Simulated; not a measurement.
# Er2S4Rb2, r2SCAN: a self-consistent calculation at fixed positions

Program: an electronic-structure code (development build), plane waves with its own PAW datasets. The cell matches entry 4030787 of the Crystallography Open Database, at 1.028 times its volume per atom.

## Input

Lengths are in Å, energies in eV and positions fractional. Keys for the starting density, mixing and convergence are left out.

```yaml
crystal:
  lattice:
    - [0.0, 2.34620487, 15.34380961]
    - [4.06373237, 0.0, 0.0]
    - [0.0, -2.34619478, 7.6719048]
  atoms:
    - { symbol: Er, position: [0.0, 0.5, 0.5], spin: 3.0 }
    - { symbol: Er, position: [0.5, 0.0, 0.5], spin: 3.0 }
    - { symbol: S, position: [0.2311, 0.0, 0.2311], spin: 0.0 }
    - { symbol: S, position: [0.7311, 0.5, 0.2311], spin: 0.0 }
    - { symbol: S, position: [0.2689, 0.5, 0.7689], spin: 0.0 }
    - { symbol: S, position: [0.7689, 0.0, 0.7689], spin: 0.0 }
    - { symbol: Rb, position: [0.0, 0.0, 0.0], spin: 0.0 }
    - { symbol: Rb, position: [0.5, 0.5, 0.0], spin: 0.0 }
kpoints:
  mp_grid: { grid: [3, 5, 5], shift: [0.5, 0.5, 0.5] }
magnetization:
  spin_polarized: true
scf:
  occupations: { method: fermi_dirac }
hamiltonian:
  pseudopotentials: { kind: paw }
  xc: r2scan
basis:
  ecutwfc: 500
```

## Result

- Free energy: -34395.4610 eV per cell, -4299.4326 eV per atom (its zero depends on the PAW datasets)
- Energy extrapolated to zero smearing: -34395.4606 eV per cell
- Valence electrons: 86
- k-points at the start of the run: 38 (the crystal's symmetry wasn't imposed)
- Spin: collinear
- Total spin moment of the cell: about 6.0 μB

Electrons near each atom are the smooth valence density's integral over a sphere (radii in Å: Er 1.40, S 1.32, Rb 1.40). The spheres may overlap, only waves up to 11 Å⁻¹ are summed, and the values aren't ionic charges. The spin moments are the program's own, from other spheres that don't overlap.

| Atom | Electrons | Spin moment, μB |
|---|---|---|
| Er 1 | 19.71 | 2.96 |
| Er 2 | 19.71 | 2.96 |
| S 3 | 5.40 | 0.01 |
| S 4 | 5.40 | 0.01 |
| S 5 | 5.40 | 0.01 |
| S 6 | 5.40 | 0.01 |
| Rb 7 | 7.48 | 0.00 |
| Rb 8 | 7.48 | 0.00 |

Long-wave Fourier components of the smooth valence density, as its integral over the cell times exp(-iG·r), in electrons:

| h k l | d, Å | Re | Im |
|---|---|---|---|
| 2 0 1 | 7.672 | -32.5 | 0.00 |
| 4 0 2 | 3.836 | 32.0 | 0.00 |
| 0 0 1 | 3.479 | -19.7 | 0.00 |
| 1 1 0 | 3.479 | -19.7 | 0.00 |
| 1 -1 0 | 3.479 | -19.7 | 0.00 |
| 2 0 0 | 3.365 | 27.7 | 0.00 |
| 1 1 1 | 3.365 | 27.7 | 0.00 |
| 1 -1 1 | 3.365 | 27.7 | 0.00 |
| 3 1 1 | 3.002 | 46.7 | 0.00 |
| 3 -1 1 | 3.002 | 46.7 | 0.00 |
| 2 0 2 | 3.002 | 46.7 | 0.00 |
| 4 0 1 | 2.796 | -14.5 | 0.00 |
| 3 1 2 | 2.796 | -14.5 | 0.00 |
| 3 -1 2 | 2.796 | -14.5 | 0.00 |

This state isn't known to be the ground state. An open f shell has many self-consistent states, and a run often ends in a higher one.
